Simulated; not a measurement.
# Mn2F2O6, r2SCAN: a self-consistent calculation at fixed positions

Program: an electronic-structure code (development build), plane waves with its own PAW datasets. The cell is a known structure type with other elements put in, then strained and with its atoms displaced. It was generated, and needn't be a real material.

## Input

Lengths are in Å, energies in eV and positions fractional. Keys for the starting density, mixing and convergence are left out.

```yaml
crystal:
  lattice:
    - [4.922149, 0.001141, 0.002987]
    - [-2.460086, 4.256327, -0.002285]
    - [-2.457482, 1.417396, 5.372875]
  atoms:
    - { symbol: Mn, position: [0.994006, 0.00088, 0.95679] }
    - { symbol: Mn, position: [0.488486, 0.487312, 0.493073] }
    - { symbol: F, position: [0.205308, 0.760245, 0.715896] }
    - { symbol: F, position: [0.736565, 0.227552, 0.248615] }
    - { symbol: O, position: [0.499627, 0.738045, 0.747897] }
    - { symbol: O, position: [0.241799, 0.985042, 0.779067] }
    - { symbol: O, position: [0.973533, 0.498849, 0.744832] }
    - { symbol: O, position: [0.481916, 0.210664, 0.277525] }
    - { symbol: O, position: [0.816174, 0.013255, 0.267627] }
    - { symbol: O, position: [0.063574, 0.532997, 0.272339] }
kpoints:
  mp_grid: { grid: [5, 5, 4], shift: [0.5, 0.0, 0.5] }
magnetization:
  spin_polarized: false
scf:
  occupations: { method: fermi_dirac, width: 0.0203 }
  lower_state_search: "off"
hamiltonian:
  pseudopotentials: { kind: paw }
  xc: r2scan
basis:
  ecutwfc: 500
```

## Result

- Free energy: -12796.3036 eV per cell, -1279.6304 eV per atom (its zero depends on the PAW datasets)
- Energy extrapolated to zero smearing: -12796.3033 eV per cell
- Valence electrons: 80
- k-points at the start of the run: 50
- Spin: not polarised

Electrons near each atom are the smooth valence density's integral over a sphere (radii in Å: Mn 1.40, F 0.96, O 0.95). The spheres may overlap, only waves up to 11 Å⁻¹ are summed, and the values aren't ionic charges.

| Atom | Electrons |
|---|---|
| Mn 1 | 14.04 |
| Mn 2 | 14.00 |
| F 3 | 7.78 |
| F 4 | 7.47 |
| O 5 | 5.67 |
| O 6 | 6.19 |
| O 7 | 6.14 |
| O 8 | 5.89 |
| O 9 | 6.02 |
| O 10 | 5.57 |

Long-wave Fourier components of the smooth valence density, as the integral over the cell of the density times exp(-iG·r), in electrons:

| h k l | d, Å | Re | Im |
|---|---|---|---|
| 0 0 1 | 5.375 | -3.28 | 2.72 |
| 1 0 0 | 4.122 | 2.98 | -2.36 |
| 1 -1 -1 | 4.118 | -2.02 | -2.23 |
| 0 1 0 | 4.116 | 1.99 | 0.30 |
| 1 -1 0 | 3.769 | 3.84 | -1.09 |
| 1 0 -1 | 3.767 | 5.80 | -2.49 |
| 0 1 1 | 3.764 | 3.25 | 1.90 |
| 1 0 1 | 2.930 | 34.0 | 4.79 |
| 0 1 -1 | 2.928 | 38.4 | -1.08 |
| 1 -1 -2 | 2.926 | 33.9 | -6.19 |
| 0 0 2 | 2.687 | -14.3 | 8.24 |
| 1 -1 1 | 2.573 | 3.87 | 2.14 |
| 1 0 -2 | 2.571 | -2.90 | -3.09 |
| 0 1 2 | 2.570 | 0.40 | 4.20 |

This state isn't known to be the ground state. Spin polarisation was switched off, and a magnetic state may lie much lower.
